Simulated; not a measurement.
# KZn4P3, a composed functional: a self-consistent calculation at fixed positions

Program: an electronic-structure code (development build), plane waves with its own PAW datasets. The cell is a known structure type with other elements put in, then strained and with its atoms displaced. It was generated, and needn't be a real material.

## Input

Lengths are in Å, energies in eV and positions fractional. Keys for the starting density, mixing and convergence are left out.

```yaml
crystal:
  lattice:
    - [3.863975, 0.018651, 0.00061]
    - [0.018651, 4.073745, 0.104036]
    - [0.001514, 0.258058, 9.951685]
  atoms:
    - { symbol: K, position: [0.991224, 0.995191, 0.493082] }
    - { symbol: Zn, position: [0.010268, 0.509494, 0.153442] }
    - { symbol: Zn, position: [0.494177, 0.997024, 0.161227] }
    - { symbol: Zn, position: [0.005021, 0.499854, 0.842017] }
    - { symbol: Zn, position: [0.496038, 0.004318, 0.843221] }
    - { symbol: P, position: [0.498974, 0.510601, 0.2945] }
    - { symbol: P, position: [0.496473, 0.487938, 0.709098] }
    - { symbol: P, position: [0.000502, 0.007749, 0.998004] }
kpoints:
  mp_grid: { grid: [5, 5, 2], shift: [0.0, 0.5, 0.5] }
magnetization:
  spin_polarized: false
scf:
  occupations: { method: fermi_dirac }
  lower_state_search: "off"
hamiltonian:
  pseudopotentials: { kind: paw }
  xc: { exchange: { pbe: 0.42, b88: 0.58 }, correlation: pbe }
basis:
  ecutwfc: 420
```

## Result

- Free energy: -17112.3966 eV per cell, -2139.0496 eV per atom (its zero depends on the PAW datasets)
- Energy extrapolated to zero smearing: -17112.3931 eV per cell
- Valence electrons: 72
- k-points at the start of the run: 25
- Spin: not polarised

Electrons near each atom are the smooth valence density's integral over a sphere (radii in Å: K 1.40, Zn 1.40, P 1.39). The spheres may overlap, only waves up to 11 Å⁻¹ are summed, and the values aren't ionic charges.

| Atom | Electrons |
|---|---|
| K 1 | 7.82 |
| Zn 2 | 11.43 |
| Zn 3 | 11.41 |
| Zn 4 | 11.49 |
| Zn 5 | 11.44 |
| P 6 | 4.59 |
| P 7 | 4.62 |
| P 8 | 4.76 |

Long-wave Fourier components of the smooth valence density, as the integral over the cell of the density times exp(-iG·r), in electrons:

| h k l | d, Å | Re | Im |
|---|---|---|---|
| 0 0 1 | 9.942 | 19.1 | -0.27 |
| 0 0 2 | 4.971 | -12.0 | 0.85 |
| 0 1 0 | 4.069 | 3.18 | 0.51 |
| 1 0 0 | 3.864 | 3.15 | -1.25 |
| 0 1 1 | 3.836 | -0.90 | -0.60 |
| 0 1 -1 | 3.700 | -3.38 | 0.50 |
| 1 0 -1 | 3.602 | -1.34 | -1.16 |
| 1 0 1 | 3.601 | -1.91 | -1.06 |
| 0 0 3 | 3.314 | -34.9 | -0.74 |
| 0 1 2 | 3.231 | 11.2 | 0.73 |
| 0 1 -2 | 3.072 | 8.95 | -0.86 |
| 1 0 -2 | 3.051 | 11.2 | 0.80 |
| 1 0 2 | 3.051 | 10.5 | 0.89 |
| 1 1 0 | 2.815 | -23.0 | 1.21 |

This state isn't known to be the ground state.
